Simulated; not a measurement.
# Ru3Zr3Ge3, a composed functional: a self-consistent calculation at fixed positions

Program: an electronic-structure code (development build), plane waves with its own PAW datasets. The cell is disordered. It was generated, and needn't be a real material.

## Input

Lengths are in Å, energies in eV and positions fractional. Keys for the starting density, mixing and convergence are left out.

```yaml
crystal:
  lattice:
    - [5.015326, 0.205559, -0.322734]
    - [0.891265, 6.073644, 0.056935]
    - [0.678686, 0.042486, 5.053071]
  atoms:
    - { symbol: Ru, position: [0.130602, 0.434145, 0.904902] }
    - { symbol: Ru, position: [0.598129, 0.294679, 0.089968] }
    - { symbol: Ru, position: [0.604418, 0.064895, 0.656839] }
    - { symbol: Zr, position: [0.438158, 0.804241, 0.05605] }
    - { symbol: Zr, position: [0.150956, 0.180959, 0.355664] }
    - { symbol: Zr, position: [0.699159, 0.473113, 0.60242] }
    - { symbol: Ge, position: [0.334687, 0.804543, 0.563621] }
    - { symbol: Ge, position: [0.915362, 0.929813, 0.025921] }
    - { symbol: Ge, position: [0.931389, 0.78736, 0.437235] }
kpoints:
  mp_grid: { grid: [4, 3, 4], shift: [0.0, 0.0, 0.0] }
magnetization:
  spin_polarized: false
scf:
  occupations: { method: fermi_dirac }
  lower_state_search: "off"
hamiltonian:
  pseudopotentials: { kind: paw }
  xc: { exchange: { slater: 0.76, b88: 0.24 }, correlation: lyp }
basis:
  ecutwfc: 420
```

## Result

- Free energy: -42094.4687 eV per cell, -4677.1632 eV per atom (its zero depends on the PAW datasets)
- Energy extrapolated to zero smearing: -42094.3186 eV per cell
- Valence electrons: 126
- k-points at the start of the run: 26
- Spin: not polarised

Electrons near each atom are the smooth valence density's integral over a sphere (radii in Å: Ru 1.40, Zr 1.40, Ge 1.40). The spheres may overlap, only waves up to 11 Å⁻¹ are summed, and the values aren't ionic charges.

| Atom | Electrons |
|---|---|
| Ru 1 | 15.00 |
| Ru 2 | 15.22 |
| Ru 3 | 15.46 |
| Zr 4 | 10.38 |
| Zr 5 | 10.31 |
| Zr 6 | 10.43 |
| Ge 7 | 13.84 |
| Ge 8 | 13.47 |
| Ge 9 | 13.66 |

Long-wave Fourier components of the smooth valence density, as its integral over the cell times exp(-iG·r), in electrons:

| h k l | d, Å | Re | Im |
|---|---|---|---|
| 0 1 0 | 6.032 | 12.4 | 3.42 |
| 0 0 1 | 5.085 | 0.17 | 4.70 |
| 1 0 0 | 4.933 | -3.04 | 4.57 |
| 1 1 0 | 4.215 | 4.07 | 12.5 |
| 0 1 1 | 3.935 | -7.96 | -18.1 |
| 0 1 -1 | 3.842 | -6.09 | -9.19 |
| 1 0 1 | 3.659 | 0.45 | -7.85 |
| 1 -1 0 | 3.517 | -8.00 | -3.07 |
| 1 0 -1 | 3.433 | 2.60 | 8.02 |
| 1 1 1 | 3.365 | 1.51 | 4.88 |
| 1 1 -1 | 3.136 | 4.23 | 18.8 |
| 0 2 0 | 3.016 | -7.78 | 24.4 |
| 1 -1 1 | 2.936 | -4.79 | -5.19 |
| 1 -1 -1 | 2.851 | 14.1 | 29.7 |

This state isn't known to be the ground state.
